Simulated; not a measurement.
# KNi2In9, PBEsol: a self-consistent calculation at fixed positions

Program: an electronic-structure code (development build), plane waves with its own PAW datasets. The cell is a slab in vacuum. It was generated, and needn't be a real material.

## Input

Lengths are in Å, energies in eV and positions fractional. Keys for the starting density, mixing and convergence are left out.

```yaml
crystal:
  lattice:
    - [8.770857, 0.0, 0.0]
    - [4.836041, -7.591047, 0.0]
    - [0.0, 0.0, 19.33830362]
  atoms:
    - { symbol: K, position: [0.002698, 0.991064, 0.44131145] }
    - { symbol: Ni, position: [0.339505, 0.332807, 0.44376482] }
    - { symbol: Ni, position: [0.663481, 0.667466, 0.44439601] }
    - { symbol: In, position: [0.217508, 0.226092, 0.55358964] }
    - { symbol: In, position: [0.422746, 0.794893, 0.55200285] }
    - { symbol: In, position: [0.198658, 0.590287, 0.5488989] }
    - { symbol: In, position: [0.785112, 0.80065, 0.5545047] }
    - { symbol: In, position: [0.57586, 0.222784, 0.55024856] }
    - { symbol: In, position: [0.800894, 0.415068, 0.56045783] }
    - { symbol: In, position: [0.500173, 0.999061, 0.43954217] }
    - { symbol: In, position: [0.496543, 0.498751, 0.44513475] }
    - { symbol: In, position: [0.004088, 0.5097, 0.44808707] }
kpoints:
  mp_grid: { grid: [3, 3, 1], shift: [0.5, 0.0, 0.0] }
magnetization:
  spin_polarized: false
scf:
  occupations: { method: fermi_dirac }
  lower_state_search: "off"
hamiltonian:
  pseudopotentials: { kind: paw }
  xc: pbesol
efield:
  axis: 3
  dipole_correction: true
basis:
  ecutwfc: 420
```

## Result

- Free energy: -62850.0270 eV per cell, -5237.5023 eV per atom (its zero depends on the PAW datasets)
- Energy extrapolated to zero smearing: -62849.8934 eV per cell
- Valence electrons: 162
- k-points at the start of the run: 5
- Spin: not polarised

Electrons near each atom are the smooth valence density's integral over a sphere (radii in Å: K 1.40, Ni 1.38, In 1.40). The spheres may overlap, only waves up to 11 Å⁻¹ are summed, and the values aren't ionic charges.

| Atom | Electrons |
|---|---|
| K 1 | 7.79 |
| Ni 2 | 17.62 |
| Ni 3 | 17.51 |
| In 4 | 11.41 |
| In 5 | 11.37 |
| In 6 | 11.43 |
| In 7 | 11.38 |
| In 8 | 11.41 |
| In 9 | 11.35 |
| In 10 | 11.50 |
| In 11 | 11.51 |
| In 12 | 11.57 |

Long-wave Fourier components of the smooth valence density, as its integral over the cell times exp(-iG·r), in electrons:

| h k l | d, Å | Re | Im |
|---|---|---|---|
| 0 0 1 | 19.338 | -150 | -3.38 |
| 0 0 2 | 9.669 | 118 | 6.32 |
| 1 1 0 | 7.787 | -30.3 | 3.37 |
| 0 1 0 | 7.591 | -30.3 | 0.74 |
| 1 0 0 | 7.397 | -30.4 | -0.63 |
| 1 1 1 | 7.223 | 29.1 | 0.30 |
| 1 1 -1 | 7.223 | 27.1 | -7.14 |
| 0 1 1 | 7.066 | 29.1 | 2.52 |
| 0 1 -1 | 7.066 | 27.7 | -4.10 |
| 1 0 1 | 6.909 | 27.3 | 6.44 |
| 1 0 -1 | 6.909 | 29.1 | -4.77 |
| 0 0 3 | 6.446 | -73.2 | -8.38 |
| 1 1 2 | 6.065 | -23.7 | -3.33 |
| 1 1 -2 | 6.065 | -20.5 | 10.3 |

This state isn't known to be the ground state.
